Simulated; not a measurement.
# Lu2Ni4, PBE: a self-consistent calculation at fixed positions

Program: an electronic-structure code (development build), plane waves with its own PAW datasets. The cell is a known structure type with other elements put in, then strained and with its atoms displaced. It was generated, and needn't be a real material.

## Input

Lengths are in Å, energies in eV and positions fractional. Keys for the starting density, mixing and convergence are left out.

```yaml
crystal:
  lattice:
    - [-0.064845, 3.708734, 3.552782]
    - [3.671923, 0.060823, 3.427113]
    - [3.732174, 3.643317, 0.000572]
  atoms:
    - { symbol: Lu, position: [0.948076, 0.080765, 0.969409] }
    - { symbol: Lu, position: [0.22961, 0.302601, 0.274593] }
    - { symbol: Ni, position: [0.611163, 0.589843, 0.623882] }
    - { symbol: Ni, position: [0.149815, 0.631294, 0.571766] }
    - { symbol: Ni, position: [0.619735, 0.629557, 0.110757] }
    - { symbol: Ni, position: [0.640232, 0.107915, 0.648024] }
kpoints:
  mp_grid: { grid: [4, 5, 4], shift: [0.0, 0.5, 0.5] }
magnetization:
  spin_polarized: false
scf:
  occupations: { method: fermi_dirac }
  lower_state_search: "off"
hamiltonian:
  pseudopotentials: { kind: paw }
  xc: pbe
basis:
  ecutwfc: 420
```

## Result

- Free energy: -52825.6290 eV per cell, -8804.2715 eV per atom (its zero depends on the PAW datasets)
- Energy extrapolated to zero smearing: -52825.5539 eV per cell
- Valence electrons: 122
- k-points at the start of the run: 40
- Spin: not polarised

Electrons near each atom are the smooth valence density's integral over a sphere (radii in Å: Lu 1.40, Ni 1.38). The spheres may overlap, only waves up to 11 Å⁻¹ are summed, and the values aren't ionic charges.

| Atom | Electrons |
|---|---|
| Lu 1 | 23.06 |
| Lu 2 | 23.03 |
| Ni 3 | 17.76 |
| Ni 4 | 17.71 |
| Ni 5 | 17.72 |
| Ni 6 | 17.73 |

Long-wave Fourier components of the smooth valence density, as its integral over the cell times exp(-iG·r), in electrons:

| h k l | d, Å | Re | Im |
|---|---|---|---|
| 1 0 0 | 4.279 | -2.21 | 6.50 |
| 1 1 1 | 4.178 | 2.72 | -0.82 |
| 0 0 1 | 4.174 | -5.68 | 4.08 |
| 0 1 0 | 4.081 | -11.1 | -7.55 |
| 0 1 1 | 3.733 | 8.67 | 4.00 |
| 1 0 1 | 3.644 | -9.14 | 10.1 |
| 1 1 0 | 3.486 | 7.24 | 0.80 |
| 1 -1 0 | 2.608 | 24.8 | 21.7 |
| 1 1 2 | 2.607 | 28.0 | -8.50 |
| 1 0 -1 | 2.593 | 31.9 | 14.7 |
| 2 1 1 | 2.565 | 30.3 | -4.33 |
| 1 2 1 | 2.505 | 26.8 | -20.8 |
| 0 1 -1 | 2.476 | 25.8 | -15.8 |
| 1 -1 -1 | 2.262 | 21.8 | 32.3 |

This state isn't known to be the ground state.
